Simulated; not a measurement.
# Os2H8Na2, a composed functional: a self-consistent calculation at fixed positions

Program: an electronic-structure code (development build), plane waves with its own PAW datasets. The cell is a known structure type with other elements put in, then strained and with its atoms displaced. It was generated, and needn't be a real material.

## Input

Lengths are in Å, energies in eV and positions fractional. Keys for the starting density, mixing and convergence are left out.

```yaml
crystal:
  lattice:
    - [0.019615, 4.976403, -0.051566]
    - [4.887912, 0.019615, 0.028457]
    - [2.422199, 2.555207, -5.458837]
  atoms:
    - { symbol: Os, position: [0.874383, 0.631996, 0.746987] }
    - { symbol: Os, position: [0.113265, 0.369626, 0.247921] }
    - { symbol: H, position: [0.654641, 0.316311, 0.923323] }
    - { symbol: H, position: [0.820697, 0.431941, 0.417376] }
    - { symbol: H, position: [0.921356, 0.791897, 0.905921] }
    - { symbol: H, position: [0.273556, 0.169632, 0.402557] }
    - { symbol: H, position: [0.34234, 0.678192, 0.10273] }
    - { symbol: H, position: [0.209585, 0.53236, 0.600671] }
    - { symbol: H, position: [0.100503, 0.219169, 0.062329] }
    - { symbol: H, position: [0.730083, 0.811382, 0.56859] }
    - { symbol: Na, position: [0.384466, 0.125001, 0.761062] }
    - { symbol: Na, position: [0.623015, 0.896372, 0.222225] }
kpoints:
  mp_grid: { grid: [4, 4, 4], shift: [0.0, 0.5, 0.5] }
magnetization:
  spin_polarized: false
scf:
  occupations: { method: fermi_dirac }
  lower_state_search: "off"
hamiltonian:
  pseudopotentials: { kind: paw }
  xc: { exchange: { b88: 0.35, slater: 0.65 }, correlation: vwn5 }
basis:
  ecutwfc: 420
```

## Result

- Free energy: -25594.0551 eV per cell, -2132.8379 eV per atom (its zero depends on the PAW datasets)
- Energy extrapolated to zero smearing: -25593.9877 eV per cell
- Valence electrons: 58
- k-points at the start of the run: 32
- Spin: not polarised

Electrons near each atom are the smooth valence density's integral over a sphere (radii in Å: Os 1.40, H 0.66, Na 1.40). The spheres may overlap, only waves up to 11 Å⁻¹ are summed, and the values aren't ionic charges.

| Atom | Electrons |
|---|---|
| Os 1 | 15.03 |
| Os 2 | 15.13 |
| H 3 | 0.73 |
| H 4 | 0.77 |
| H 5 | 0.74 |
| H 6 | 0.74 |
| H 7 | 0.73 |
| H 8 | 0.66 |
| H 9 | 0.71 |
| H 10 | 0.73 |
| Na 11 | 8.26 |
| Na 12 | 8.26 |

Long-wave Fourier components of the smooth valence density, as its integral over the cell times exp(-iG·r), in electrons:

| h k l | d, Å | Re | Im |
|---|---|---|---|
| 0 0 1 | 5.446 | 1.90 | 0.08 |
| 1 0 1 | 4.562 | -8.95 | -0.62 |
| 1 0 0 | 4.490 | 7.67 | 0.78 |
| 0 1 0 | 4.479 | -6.49 | -0.86 |
| 0 1 1 | 4.440 | -7.12 | -0.55 |
| 1 1 1 | 3.501 | -2.47 | 0.09 |
| 1 -1 0 | 3.473 | -0.71 | 0.03 |
| 1 0 2 | 2.963 | -2.56 | 0.67 |
| 1 -1 1 | 2.959 | 30.6 | 2.30 |
| 1 1 2 | 2.954 | 30.5 | 0.96 |
| 1 1 0 | 2.937 | -31.0 | 0.61 |
| 0 1 -1 | 2.931 | 6.76 | 0.58 |
| 1 0 -1 | 2.904 | 2.95 | 0.78 |
| 0 1 2 | 2.898 | 5.53 | 0.04 |

This state isn't known to be the ground state.
